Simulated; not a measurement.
# O6Ho2H6, r2SCAN: a self-consistent calculation at fixed positions

Program: an electronic-structure code (development build), plane waves with its own PAW datasets. The cell is a slab in vacuum. It was generated, and needn't be a real material.

## Input

Lengths are in Å, energies in eV and positions fractional. Keys for the starting density, mixing and convergence are left out.

```yaml
crystal:
  lattice:
    - [3.606766, 0.0, 0.0]
    - [0.153828, -6.169459, 0.0]
    - [0.0, 0.0, 18.048714]
  atoms:
    - { symbol: O, position: [0.748155, 0.227654, 0.098222] }
    - { symbol: O, position: [0.230245, 0.862702, 0.115288] }
    - { symbol: O, position: [0.756275, 0.631985, 0.025494] }
    - { symbol: O, position: [0.237065, 0.227603, 0.213379] }
    - { symbol: O, position: [0.729465, 0.57459, 0.179123] }
    - { symbol: O, position: [0.263625, 0.79886, 0.277068] }
    - { symbol: Ho, position: [0.731868, 0.969023, 0.208692] }
    - { symbol: Ho, position: [0.259143, 0.471768, 0.094136] }
    - { symbol: H, position: [0.779634, 0.2149, 0.038413] }
    - { symbol: H, position: [0.257142, 0.995471, 0.083134] }
    - { symbol: H, position: [0.784378, 0.795735, 0.047428] }
    - { symbol: H, position: [0.248939, 0.24358, 0.262769] }
    - { symbol: H, position: [0.743099, 0.456613, 0.217923] }
    - { symbol: H, position: [0.221717, 0.656791, 0.262094] }
kpoints:
  mp_grid: { grid: [5, 3, 1], shift: [0.0, 0.5, 0.0] }
magnetization:
  spin_polarized: false
scf:
  occupations: { method: fermi_dirac, width: 0.026 }
  lower_state_search: standard
hamiltonian:
  pseudopotentials: { kind: paw }
  xc: r2scan
basis:
  ecutwfc: 500
```

## Result

- Free energy: -26170.6849 eV per cell, -1869.3346 eV per atom (its zero depends on the PAW datasets)
- Energy extrapolated to zero smearing: -26170.6101 eV per cell
- Valence electrons: 84
- k-points at the start of the run: 8
- Spin: not polarised

Electrons near each atom are the smooth valence density's integral over a sphere (radii in Å: O 0.95, Ho 1.40, H 0.66). The spheres may overlap, only waves up to 11 Å⁻¹ are summed, and the values aren't ionic charges.

| Atom | Electrons |
|---|---|
| O 1 | 5.77 |
| O 2 | 5.81 |
| O 3 | 5.71 |
| O 4 | 5.94 |
| O 5 | 5.82 |
| O 6 | 5.86 |
| Ho 7 | 18.71 |
| Ho 8 | 18.78 |
| H 9 | 0.81 |
| H 10 | 0.96 |
| H 11 | 0.79 |
| H 12 | 1.27 |
| H 13 | 0.96 |
| H 14 | 1.15 |

Long-wave Fourier components of the smooth valence density, as its integral over the cell times exp(-iG·r), in electrons:

| h k l | d, Å | Re | Im |
|---|---|---|---|
| 0 0 1 | 18.049 | 43.3 | -60.8 |
| 0 0 2 | 9.024 | -16.5 | -48.2 |
| 0 1 0 | 6.170 | -2.05 | 5.79 |
| 0 0 3 | 6.016 | -21.8 | -6.74 |
| 0 1 1 | 5.838 | -8.02 | -6.68 |
| 0 1 -1 | 5.838 | -16.0 | 6.83 |
| 0 1 2 | 5.093 | -24.9 | 4.88 |
| 0 1 -2 | 5.093 | -18.3 | -10.5 |
| 0 0 4 | 4.512 | -0.26 | -0.61 |
| 0 1 3 | 4.307 | -13.6 | 29.1 |
| 0 1 -3 | 4.307 | -2.29 | -19.4 |
| 0 1 4 | 3.642 | 14.0 | 24.6 |
| 0 1 -4 | 3.642 | 12.7 | -11.5 |
| 0 0 5 | 3.610 | -1.65 | -13.5 |

This state isn't known to be the ground state.
